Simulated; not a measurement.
# Rh5Ho, PBE: a self-consistent calculation at fixed positions

Program: an electronic-structure code (development build), plane waves with its own PAW datasets. The cell is a known structure type with other elements put in, then strained and with its atoms displaced. It was generated, and needn't be a real material.

## Input

Lengths are in Å, energies in eV and positions fractional. Keys for the starting density, mixing and convergence are left out.

```yaml
crystal:
  lattice:
    - [5.114825, -0.003029, 0.000155]
    - [-2.560036, 4.434428, 0.000421]
    - [0.000125, 0.000465, 4.139454]
  atoms:
    - { symbol: Rh, position: [0.419685, 0.975928, 0.525495] }
    - { symbol: Rh, position: [0.481596, 0.439534, 0.487364] }
    - { symbol: Rh, position: [0.036898, 0.490775, 0.541428] }
    - { symbol: Rh, position: [0.357547, 0.640695, 0.023044] }
    - { symbol: Rh, position: [0.644286, 0.276111, 0.995725] }
    - { symbol: Ho, position: [0.996493, 0.952689, 0.940883] }
kpoints:
  mp_grid: { grid: [4, 4, 4], shift: [0.5, 0.0, 0.0] }
magnetization:
  spin_polarized: false
scf:
  occupations: { method: fermi_dirac }
  lower_state_search: "off"
hamiltonian:
  pseudopotentials: { kind: paw }
  xc: pbe
basis:
  ecutwfc: 420
```

## Result

- Free energy: -43330.6561 eV per cell, -7221.7760 eV per atom (its zero depends on the PAW datasets)
- Energy extrapolated to zero smearing: -43330.2445 eV per cell
- Valence electrons: 106
- k-points at the start of the run: 32
- Spin: not polarised

Electrons near each atom are the smooth valence density's integral over a sphere (radii in Å: Rh 1.40, Ho 1.40). The spheres may overlap, only waves up to 11 Å⁻¹ are summed, and the values aren't ionic charges.

| Atom | Electrons |
|---|---|
| Rh 1 | 16.98 |
| Rh 2 | 16.86 |
| Rh 3 | 16.74 |
| Rh 4 | 16.64 |
| Rh 5 | 16.62 |
| Ho 6 | 19.07 |

Long-wave Fourier components of the smooth valence density, as its integral over the cell times exp(-iG·r), in electrons:

| h k l | d, Å | Re | Im |
|---|---|---|---|
| 0 1 0 | 4.433 | -7.59 | -1.77 |
| 1 -1 0 | 4.433 | -8.54 | -5.65 |
| 1 0 0 | 4.428 | -12.3 | -10.8 |
| 0 0 1 | 4.139 | 2.61 | 8.83 |
| 0 1 1 | 3.026 | 13.1 | 9.73 |
| 1 -1 -1 | 3.026 | 9.60 | 2.74 |
| 1 -1 1 | 3.025 | 15.0 | 2.37 |
| 0 1 -1 | 3.025 | 13.8 | -1.10 |
| 1 0 1 | 3.024 | 9.03 | 17.0 |
| 1 0 -1 | 3.024 | 9.35 | 1.41 |
| 1 -2 0 | 2.560 | 18.1 | -15.2 |
| 1 1 0 | 2.558 | 20.2 | 8.65 |
| 2 -1 0 | 2.557 | 17.8 | 5.03 |
| 0 2 0 | 2.216 | 20.5 | 9.27 |

This state isn't known to be the ground state.
